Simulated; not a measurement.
# Ge2Lu2Au2, r2SCAN: a self-consistent calculation at fixed positions

Program: an electronic-structure code (development build), plane waves with its own PAW datasets. The cell is a slab in vacuum. It was generated, and needn't be a real material.

## Input

Lengths are in Å, energies in eV and positions fractional. Keys for the starting density, mixing and convergence are left out.

```yaml
crystal:
  lattice:
    - [7.176453, 0.0, 0.0]
    - [0.027456, -4.336612, 0.0]
    - [0.0, 0.0, 12.320461]
  atoms:
    - { symbol: Ge, position: [0.299246, 0.204846, 0.263012] }
    - { symbol: Ge, position: [0.826026, 0.205234, 0.057244] }
    - { symbol: Lu, position: [0.976503, 0.773176, 0.132565] }
    - { symbol: Lu, position: [0.507533, 0.755621, 0.147794] }
    - { symbol: Au, position: [0.703561, 0.276879, 0.272253] }
    - { symbol: Au, position: [0.170819, 0.242618, 0.043409] }
kpoints:
  mp_grid: { grid: [3, 4, 1], shift: [0.5, 0.5, 0.0] }
magnetization:
  spin_polarized: false
scf:
  occupations: { method: fermi_dirac }
  lower_state_search: "off"
hamiltonian:
  pseudopotentials: { kind: paw }
  xc: r2scan
basis:
  ecutwfc: 500
```

## Result

- Free energy: -64417.7485 eV per cell, -10736.2914 eV per atom (its zero depends on the PAW datasets)
- Energy extrapolated to zero smearing: -64417.6810 eV per cell
- Valence electrons: 116
- k-points at the start of the run: 6
- Spin: not polarised

Electrons near each atom are the smooth valence density's integral over a sphere (radii in Å: Ge 1.40, Lu 1.40, Au 1.40). The spheres may overlap, only waves up to 11 Å⁻¹ are summed, and the values aren't ionic charges.

| Atom | Electrons |
|---|---|
| Ge 1 | 12.67 |
| Ge 2 | 13.18 |
| Lu 3 | 23.01 |
| Lu 4 | 22.69 |
| Au 5 | 17.77 |
| Au 6 | 17.91 |

Long-wave Fourier components of the smooth valence density, as its integral over the cell times exp(-iG·r), in electrons:

| h k l | d, Å | Re | Im |
|---|---|---|---|
| 0 0 1 | 12.320 | 57.6 | -78.9 |
| 1 0 0 | 7.176 | 5.14 | 5.04 |
| 1 0 1 | 6.201 | 22.9 | 3.91 |
| 1 0 -1 | 6.201 | 8.57 | -7.98 |
| 0 0 2 | 6.160 | -13.2 | -54.0 |
| 1 0 2 | 4.674 | 23.9 | -17.1 |
| 1 0 -2 | 4.674 | 20.5 | 2.55 |
| 0 1 0 | 4.337 | 8.25 | -11.4 |
| 0 0 3 | 4.107 | -10.9 | -15.3 |
| 0 1 1 | 4.091 | 3.79 | -0.92 |
| 0 1 -1 | 4.091 | 8.34 | 8.45 |
| 1 1 0 | 3.722 | 0.14 | -7.16 |
| 1 -1 0 | 3.701 | 6.91 | 2.04 |
| 2 0 0 | 3.588 | 3.25 | -0.14 |

This state isn't known to be the ground state.
